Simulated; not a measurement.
# LaHg2, PBE: a self-consistent calculation at fixed positions

Program: an electronic-structure code (development build), plane waves with its own PAW datasets. The cell is strained, with displaced atoms. It was generated, and needn't be a real material.

## Input

Lengths are in Å, energies in eV and positions fractional. Keys for the starting density, mixing and convergence are left out.

```yaml
crystal:
  lattice:
    - [2.656645, 4.381973, 0.094957]
    - [-2.44162, 4.257828, 0.054471]
    - [0.029724, 0.063338, 3.747814]
  atoms:
    - { symbol: La, position: [0.016464, 0.053201, 0.989412] }
    - { symbol: Hg, position: [0.343118, 0.334861, 0.46862] }
    - { symbol: Hg, position: [0.598485, 0.668277, 0.435447] }
kpoints:
  mp_grid: { grid: [4, 4, 5], shift: [0.5, 0.0, 0.5] }
magnetization:
  spin_polarized: false
scf:
  occupations: { method: fermi_dirac }
  lower_state_search: "off"
hamiltonian:
  pseudopotentials: { kind: paw }
  xc: pbe
basis:
  ecutwfc: 420
```

## Result

- Free energy: -33877.8424 eV per cell, -11292.6141 eV per atom (its zero depends on the PAW datasets)
- Energy extrapolated to zero smearing: -33877.7948 eV per cell
- Valence electrons: 51
- k-points at the start of the run: 40
- Spin: not polarised

Electrons near each atom are the smooth valence density's integral over a sphere (radii in Å: La 1.40, Hg 1.40). The spheres may overlap, only waves up to 11 Å⁻¹ are summed, and the values aren't ionic charges.

| Atom | Electrons |
|---|---|
| La 1 | 8.19 |
| Hg 2 | 18.72 |
| Hg 3 | 18.74 |

Long-wave Fourier components of the smooth valence density, as its integral over the cell times exp(-iG·r), in electrons:

| h k l | d, Å | Re | Im |
|---|---|---|---|
| 1 0 0 | 4.483 | -15.3 | -4.76 |
| 1 1 0 | 4.314 | -2.79 | -4.26 |
| 0 1 0 | 4.295 | -9.69 | -1.96 |
| 0 0 1 | 3.746 | -22.3 | -8.28 |
| 1 0 1 | 2.918 | 20.2 | 8.57 |
| 1 1 1 | 2.877 | 7.13 | 0.60 |
| 1 0 -1 | 2.833 | 18.0 | -2.29 |
| 0 1 1 | 2.829 | 16.8 | 3.09 |
| 0 1 -1 | 2.817 | 12.4 | -4.29 |
| 1 1 -1 | 2.783 | 11.7 | -2.74 |
| 2 1 0 | 2.558 | 20.1 | 5.08 |
| 1 -1 0 | 2.547 | 23.0 | 4.61 |
| 1 2 0 | 2.454 | 21.4 | 1.36 |
| 2 0 0 | 2.241 | 1.51 | -0.65 |

This state isn't known to be the ground state.
